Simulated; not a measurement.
# Nb4O5FK, PBE: a self-consistent calculation at fixed positions

Program: an electronic-structure code (development build), plane waves with its own PAW datasets. The cell matches entry 1520792 of the Crystallography Open Database, at 1.032 times its volume per atom.

## Input

Lengths are in Å, energies in eV and positions fractional. Keys for the starting density, mixing and convergence are left out.

```yaml
crystal:
  lattice:
    - [4.198723, 0.0, 0.0]
    - [0.0, 4.198723, 0.0]
    - [0.0, 0.0, 8.465151]
  atoms:
    - { symbol: Nb, position: [0.5, 0.0, 0.0] }
    - { symbol: Nb, position: [0.0, 0.5, 0.0] }
    - { symbol: O, position: [0.0, 0.0, 0.0] }
    - { symbol: Nb, position: [0.5, 0.5, 0.2396] }
    - { symbol: Nb, position: [0.5, 0.5, 0.7604] }
    - { symbol: F, position: [0.5, 0.5, 0.5] }
    - { symbol: O, position: [0.0, 0.5, 0.252] }
    - { symbol: O, position: [0.5, 0.0, 0.252] }
    - { symbol: O, position: [0.0, 0.5, 0.748] }
    - { symbol: O, position: [0.5, 0.0, 0.748] }
    - { symbol: K, position: [0.0, 0.0, 0.5] }
kpoints:
  mp_grid: { grid: [4, 4, 2], shift: [0.0, 0.0, 0.0] }
magnetization:
  spin_polarized: false
scf:
  occupations: { method: fermi_dirac }
  lower_state_search: "off"
hamiltonian:
  pseudopotentials: { kind: paw }
  xc: pbe
basis:
  ecutwfc: 420
```

## Result

- Free energy: -23402.8858 eV per cell, -2127.5351 eV per atom (its zero depends on the PAW datasets)
- Energy extrapolated to zero smearing: -23402.8368 eV per cell
- Valence electrons: 98
- k-points at the start of the run: 12
- Spin: not polarised

Electrons near each atom are the smooth valence density's integral over a sphere (radii in Å: Nb 1.40, O 0.95, F 0.96, K 1.40). The spheres may overlap, only waves up to 11 Å⁻¹ are summed, and the values aren't ionic charges.

| Atom | Electrons |
|---|---|
| Nb 1 | 11.70 |
| Nb 2 | 11.70 |
| O 3 | 5.80 |
| Nb 4 | 11.54 |
| Nb 5 | 11.54 |
| F 6 | 6.72 |
| O 7 | 5.72 |
| O 8 | 5.72 |
| O 9 | 5.72 |
| O 10 | 5.72 |
| K 11 | 7.84 |

Long-wave Fourier components of the smooth valence density, as the integral over the cell of the density times exp(-iG·r), in electrons:

| h k l | d, Å | Re | Im |
|---|---|---|---|
| 0 0 1 | 8.465 | 15.8 | 0.00 |
| 0 0 2 | 4.233 | -2.54 | 0.00 |
| 0 1 0 | 4.199 | -12.7 | 0.00 |
| 1 0 0 | 4.199 | -12.7 | 0.00 |
| 0 1 1 | 3.761 | 3.49 | 0.00 |
| 0 1 -1 | 3.761 | 3.49 | 0.00 |
| 1 0 1 | 3.761 | 3.49 | 0.00 |
| 1 0 -1 | 3.761 | 3.49 | 0.00 |
| 0 1 2 | 2.981 | 16.8 | 0.00 |
| 0 1 -2 | 2.981 | 16.8 | 0.00 |
| 1 0 2 | 2.981 | 16.8 | 0.00 |
| 1 0 -2 | 2.981 | 16.8 | 0.00 |
| 1 1 0 | 2.969 | -2.77 | 0.00 |
| 1 -1 0 | 2.969 | -2.77 | 0.00 |

This state isn't known to be the ground state.
